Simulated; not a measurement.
# NGeCa3, a composed functional: a self-consistent calculation at fixed positions

Program: an electronic-structure code (development build), plane waves with its own PAW datasets. The cell is a known structure type with other elements put in, at an estimated volume. It was generated, and needn't be a real material.

## Input

Lengths are in Å, energies in eV and positions fractional. Keys for the starting density, mixing and convergence are left out.

```yaml
crystal:
  lattice:
    - [4.817068, 0.0, 0.0]
    - [0.0, 4.817068, 0.0]
    - [0.0, 0.0, 4.817068]
  atoms:
    - { symbol: "N", position: [0.0, 0.0, 0.0] }
    - { symbol: Ge, position: [0.5, 0.5, 0.5] }
    - { symbol: Ca, position: [0.0, 0.5, 0.5] }
    - { symbol: Ca, position: [0.5, 0.0, 0.5] }
    - { symbol: Ca, position: [0.5, 0.5, 0.0] }
kpoints:
  mp_grid: { grid: [4, 4, 4], shift: [0.5, 0.5, 0.5] }
magnetization:
  spin_polarized: false
scf:
  occupations: { method: fermi_dirac, width: 0.0138 }
  lower_state_search: "off"
hamiltonian:
  pseudopotentials: { kind: paw }
  xc: { exchange: { rpw86: 0.12, slater: 0.88 }, correlation: pbe }
basis:
  ecutwfc: 420
```

## Result

- Free energy: -9846.8890 eV per cell, -1969.3778 eV per atom (its zero depends on the PAW datasets)
- Energy extrapolated to zero smearing: -9846.8842 eV per cell
- Valence electrons: 49
- k-points at the start of the run: 4
- Spin: not polarised

Electrons near each atom are the smooth valence density's integral over a sphere (radii in Å: N 1.02, Ge 1.40, Ca 1.40). The spheres may overlap, only waves up to 11 Å⁻¹ are summed, and the values aren't ionic charges.

| Atom | Electrons |
|---|---|
| N 1 | 4.21 |
| Ge 2 | 13.84 |
| Ca 3 | 8.79 |
| Ca 4 | 8.79 |
| Ca 5 | 8.79 |

Long-wave Fourier components of the smooth valence density, as its integral over the cell times exp(-iG·r), in electrons:

| h k l | d, Å | Re | Im |
|---|---|---|---|
| 0 0 1 | 4.817 | -15.3 | 0.00 |
| 0 1 0 | 4.817 | -15.3 | 0.00 |
| 1 0 0 | 4.817 | -15.3 | 0.00 |
| 0 1 1 | 3.406 | 8.16 | 0.00 |
| 0 1 -1 | 3.406 | 8.16 | 0.00 |
| 1 0 1 | 3.406 | 8.16 | 0.00 |
| 1 0 -1 | 3.406 | 8.16 | 0.00 |
| 1 1 0 | 3.406 | 8.16 | 0.00 |
| 1 -1 0 | 3.406 | 8.16 | 0.00 |
| 1 1 1 | 2.781 | 9.53 | 0.00 |
| 1 1 -1 | 2.781 | 9.53 | 0.00 |
| 1 -1 1 | 2.781 | 9.53 | 0.00 |
| 1 -1 -1 | 2.781 | 9.53 | 0.00 |
| 0 0 2 | 2.409 | 24.5 | 0.00 |

This state isn't known to be the ground state.
